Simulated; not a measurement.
# V4Pr2, PBE +U: a self-consistent calculation at fixed positions

Program: an electronic-structure code (development build), plane waves with its own PAW datasets. The cell is a known structure type with other elements put in, at an estimated volume. It was generated, and needn't be a real material.

## Input

Lengths are in Å, energies in eV and positions fractional. Keys for the starting density, mixing and convergence are left out.

```yaml
crystal:
  lattice:
    - [4.51277599, 0.0, 3.73104297]
    - [-2.256388, 3.90818282, 0.0]
    - [4.51277599, 0.0, -3.73104297]
  atoms:
    - { symbol: V, position: [0.41665, 0.6667, 0.91665], spin: 1.4 }
    - { symbol: V, position: [0.91665, 0.6667, 0.41665], spin: 1.4 }
    - { symbol: V, position: [0.0833, 0.3333, 0.5833], spin: 1.4 }
    - { symbol: V, position: [0.5833, 0.3333, 0.0833], spin: 1.4 }
    - { symbol: Pr, position: [0.0, 0.0, 0.0], spin: 1.4 }
    - { symbol: Pr, position: [0.5, 0.0, 0.5], spin: 1.4 }
  symmetry: { detect: false, time_reversal: true }
kpoints:
  mp_grid: { grid: [4, 5, 4], shift: [0.0, 0.0, 0.0] }
magnetization:
  spin_polarized: true
scf:
  occupations: { method: fermi_dirac }
hamiltonian:
  pseudopotentials: { kind: paw }
  xc: pbe
  hubbard:
    projectors: all-electron-ortho-atomic
    sites:
      - { species: Pr, l: f, u_eff: 3.32 }
      - { species: V, l: d, u_eff: 5.87 }
basis:
  ecutwfc: 420
```

## Result

- Free energy: -25500.3541 eV per cell, -4250.0590 eV per atom (its zero depends on the PAW datasets)
- Energy extrapolated to zero smearing: -25500.2850 eV per cell
- Valence electrons: 78
- k-points at the start of the run: 42
- Spin: collinear
- Total spin moment of the cell: about 4.5 μB

Electrons near each atom are the smooth valence density's integral over a sphere (radii in Å: V 1.40, Pr 1.40). The spheres may overlap, only waves up to 11 Å⁻¹ are summed, and the values aren't ionic charges. The spin moments are the program's own, from other spheres that don't overlap.

| Atom | Electrons | Spin moment, μB |
|---|---|---|
| V 1 | 12.14 | 2.88 |
| V 2 | 12.14 | 2.88 |
| V 3 | 12.14 | -2.86 |
| V 4 | 12.14 | -2.86 |
| Pr 5 | 10.51 | 2.07 |
| Pr 6 | 10.51 | 2.07 |

Long-wave Fourier components of the smooth valence density, as its integral over the cell times exp(-iG·r), in electrons:

| h k l | d, Å | Re | Im |
|---|---|---|---|
| 0 1 0 | 3.908 | -4.35 | -0.02 |
| 1 -1 1 | 3.908 | -4.36 | -0.02 |
| 1 0 1 | 3.908 | -4.37 | 0.01 |
| 1 0 -1 | 3.731 | -24.0 | 0.00 |
| 1 1 -1 | 2.699 | 25.0 | -0.01 |
| 1 -1 -1 | 2.699 | 25.0 | 0.01 |
| 0 1 -2 | 2.699 | 25.0 | 0.00 |
| 2 -1 0 | 2.699 | 25.0 | 0.00 |
| 0 0 2 | 2.699 | 25.0 | 0.01 |
| 2 0 0 | 2.699 | 25.0 | 0.01 |
| 1 -2 1 | 2.256 | 32.7 | 0.01 |
| 1 1 1 | 2.256 | 32.7 | 0.01 |
| 2 -1 2 | 2.256 | 32.7 | 0.02 |
| 0 2 0 | 1.954 | -6.55 | 0.01 |

This state isn't known to be the ground state. An open f shell has many self-consistent states, and a run often ends in a higher one.
